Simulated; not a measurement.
# Ir3ErB, LDA +U: a self-consistent calculation at fixed positions

Program: an electronic-structure code (development build), plane waves with its own PAW datasets. The cell is a known structure type with other elements put in, then strained and with its atoms displaced. It was generated, and needn't be a real material.

## Input

Lengths are in Å, energies in eV and positions fractional. Keys for the starting density, mixing and convergence are left out.

```yaml
crystal:
  lattice:
    - [4.121806, -0.064767, 0.032985]
    - [-0.064767, 3.995176, 0.045289]
    - [0.032985, 0.045289, 4.110347]
  atoms:
    - { symbol: Ir, position: [0.015926, 0.491655, 0.490925] }
    - { symbol: Ir, position: [0.500717, 0.983149, 0.504483] }
    - { symbol: Ir, position: [0.504394, 0.493176, 0.022183] }
    - { symbol: Er, position: [0.017722, 0.99308, 0.001708] }
    - { symbol: B, position: [0.503885, 0.511303, 0.49778] }
kpoints:
  mp_grid: { grid: [5, 5, 5], shift: [0.0, 0.5, 0.5] }
magnetization:
  spin_polarized: false
scf:
  occupations: { method: fermi_dirac }
hamiltonian:
  pseudopotentials: { kind: paw }
  xc: lda
  hubbard:
    projectors: atomic
    sites:
      - { species: Er, l: f, u_eff: 3.1 }
      - { species: Ir, l: d, u_eff: 3.5 }
basis:
  ecutwfc: 420
```

## Result

- Free energy: -46996.1779 eV per cell, -9399.2356 eV per atom (its zero depends on the PAW datasets)
- Energy extrapolated to zero smearing: -46996.0926 eV per cell
- Valence electrons: 76
- k-points at the start of the run: 63
- Spin: not polarised

Electrons near each atom are the smooth valence density's integral over a sphere (radii in Å: Ir 1.40, Er 1.40, B 1.15). The spheres may overlap, only waves up to 11 Å⁻¹ are summed, and the values aren't ionic charges.

| Atom | Electrons |
|---|---|
| Ir 1 | 16.41 |
| Ir 2 | 16.52 |
| Ir 3 | 16.44 |
| Er 4 | 20.36 |
| B 5 | 4.16 |

Eigenvalues of the Hubbard occupation matrices (for one spin):

- Ir 1 5d: 0.82 0.83 0.89 0.93 0.96
- Ir 2 5d: 0.83 0.83 0.89 0.92 0.96
- Ir 3 5d: 0.83 0.83 0.89 0.92 0.96
- Er 4 4f: 0.01 0.79 0.98 0.99 1.00 1.00 1.00

Long-wave Fourier components of the smooth valence density, as its integral over the cell times exp(-iG·r), in electrons:

| h k l | d, Å | Re | Im |
|---|---|---|---|
| 1 0 0 | 4.120 | 2.49 | -2.75 |
| 0 0 1 | 4.109 | 2.56 | -2.36 |
| 0 1 0 | 3.993 | 2.66 | 1.03 |
| 1 0 1 | 2.934 | 5.89 | 0.00 |
| 1 -1 0 | 2.914 | 5.82 | -0.24 |
| 0 1 1 | 2.897 | 5.83 | 1.62 |
| 1 0 -1 | 2.886 | 5.92 | -0.83 |
| 0 1 -1 | 2.832 | 5.99 | -2.42 |
| 1 1 0 | 2.822 | 5.78 | -1.45 |
| 1 -1 -1 | 2.383 | 33.7 | -3.47 |
| 1 -1 1 | 2.372 | 33.4 | -5.45 |
| 1 1 1 | 2.357 | 33.5 | -1.19 |
| 1 1 -1 | 2.297 | 32.3 | 0.75 |
| 2 0 0 | 2.060 | 28.8 | -3.95 |

This state isn't known to be the ground state.
